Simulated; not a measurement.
# Fe4C4O12, PBE +U: a self-consistent calculation at fixed positions

Program: an electronic-structure code (development build), plane waves with its own PAW datasets. The cell matches entry 2104746 of the Crystallography Open Database, at 0.972 times its volume per atom.

## Input

Lengths are in Å, energies in eV and positions fractional. Keys for the starting density, mixing and convergence are left out.

```yaml
crystal:
  lattice:
    - [0.0, 2.68069411, 10.16030424]
    - [4.64309535, 0.0, 0.0]
    - [0.0, -2.68069411, 5.08015212]
  atoms:
    - { symbol: Fe, position: [0.0, 0.0, 0.0], spin: 4.0 }
    - { symbol: Fe, position: [0.5, 0.5, 0.0], spin: 4.0 }
    - { symbol: Fe, position: [0.0, 0.5, 0.5], spin: -4.0 }
    - { symbol: Fe, position: [0.5, 0.0, 0.5], spin: -4.0 }
    - { symbol: C, position: [0.25, 0.0, 0.25], spin: 0.0 }
    - { symbol: C, position: [0.75, 0.5, 0.25], spin: 0.0 }
    - { symbol: C, position: [0.25, 0.5, 0.75], spin: 0.0 }
    - { symbol: C, position: [0.75, 0.0, 0.75], spin: 0.0 }
    - { symbol: O, position: [0.25, 0.27427, 0.25], spin: 0.0 }
    - { symbol: O, position: [0.75, 0.77427, 0.25], spin: 0.0 }
    - { symbol: O, position: [0.387135, 0.862865, 0.97573], spin: 0.0 }
    - { symbol: O, position: [0.887135, 0.362865, 0.97573], spin: 0.0 }
    - { symbol: O, position: [0.112865, 0.862865, 0.52427], spin: 0.0 }
    - { symbol: O, position: [0.612865, 0.362865, 0.52427], spin: 0.0 }
    - { symbol: O, position: [0.25, 0.22573, 0.75], spin: 0.0 }
    - { symbol: O, position: [0.75, 0.72573, 0.75], spin: 0.0 }
    - { symbol: O, position: [0.112865, 0.637135, 0.02427], spin: 0.0 }
    - { symbol: O, position: [0.612865, 0.137135, 0.02427], spin: 0.0 }
    - { symbol: O, position: [0.387135, 0.637135, 0.47573], spin: 0.0 }
    - { symbol: O, position: [0.887135, 0.137135, 0.47573], spin: 0.0 }
kpoints:
  mp_grid: { grid: [3, 4, 5], shift: [0.0, 0.0, 0.5] }
magnetization:
  spin_polarized: true
scf:
  occupations: { method: fermi_dirac }
hamiltonian:
  pseudopotentials: { kind: paw }
  xc: pbe
  hubbard:
    projectors: all-electron-ortho-atomic
    sites: [{ species: Fe, l: d, u_eff: 3.58 }]
basis:
  ecutwfc: 420
```

## Result

- Free energy: -25726.0520 eV per cell, -1286.3026 eV per atom (its zero depends on the PAW datasets)
- Energy extrapolated to zero smearing: -25726.0520 eV per cell
- Valence electrons: 152
- k-points at the start of the run: 31
- Spin: collinear
- Total spin moment of the cell: about 0.0 μB

Electrons near each atom are the smooth valence density's integral over a sphere (radii in Å: Fe 1.40, C 1.06, O 0.95). The spheres may overlap, only waves up to 11 Å⁻¹ are summed, and the values aren't ionic charges. The spin moments are the program's own, from other spheres that don't overlap.

| Atom | Electrons | Spin moment, μB |
|---|---|---|
| Fe 1 | 15.35 | 3.45 |
| Fe 2 | 15.35 | 3.45 |
| Fe 3 | 15.35 | -3.45 |
| Fe 4 | 15.35 | -3.45 |
| C 5 | 6.12 | 0.00 |
| C 6 | 6.12 | 0.00 |
| C 7 | 6.12 | 0.00 |
| C 8 | 6.12 | 0.00 |
| O 9 | 6.02 | 0.00 |
| O 10 | 6.02 | 0.00 |
| O 11 | 6.02 | 0.00 |
| O 12 | 6.02 | 0.00 |
| O 13 | 6.02 | 0.00 |
| O 14 | 6.02 | 0.00 |
| O 15 | 6.02 | 0.00 |
| O 16 | 6.02 | 0.00 |
| O 17 | 6.02 | 0.00 |
| O 18 | 6.02 | 0.00 |
| O 19 | 6.02 | 0.00 |
| O 20 | 6.02 | 0.00 |

Long-wave Fourier components of the smooth valence density, as its integral over the cell times exp(-iG·r), in electrons:

| h k l | d, Å | Re | Im |
|---|---|---|---|
| 1 1 0 | 3.888 | 0.06 | 0.00 |
| 1 -1 0 | 3.888 | -0.06 | 0.00 |
| 2 0 0 | 3.556 | 25.9 | 0.00 |
| 1 1 1 | 3.556 | 26.0 | 0.00 |
| 1 -1 1 | 3.556 | 26.0 | 0.00 |
| 2 0 2 | 2.766 | 62.2 | 0.00 |
| 3 1 1 | 2.766 | 62.2 | 0.00 |
| 3 -1 1 | 2.766 | 62.2 | 0.00 |
| 4 0 2 | 2.540 | -13.0 | 0.00 |
| 3 1 2 | 2.429 | 0.35 | 0.00 |
| 3 -1 2 | 2.429 | -0.35 | 0.00 |
| 1 1 -1 | 2.321 | 25.5 | 0.00 |
| 1 -1 -1 | 2.321 | 25.5 | 0.00 |
| 0 2 0 | 2.321 | 25.7 | 0.00 |

This state isn't known to be the ground state.
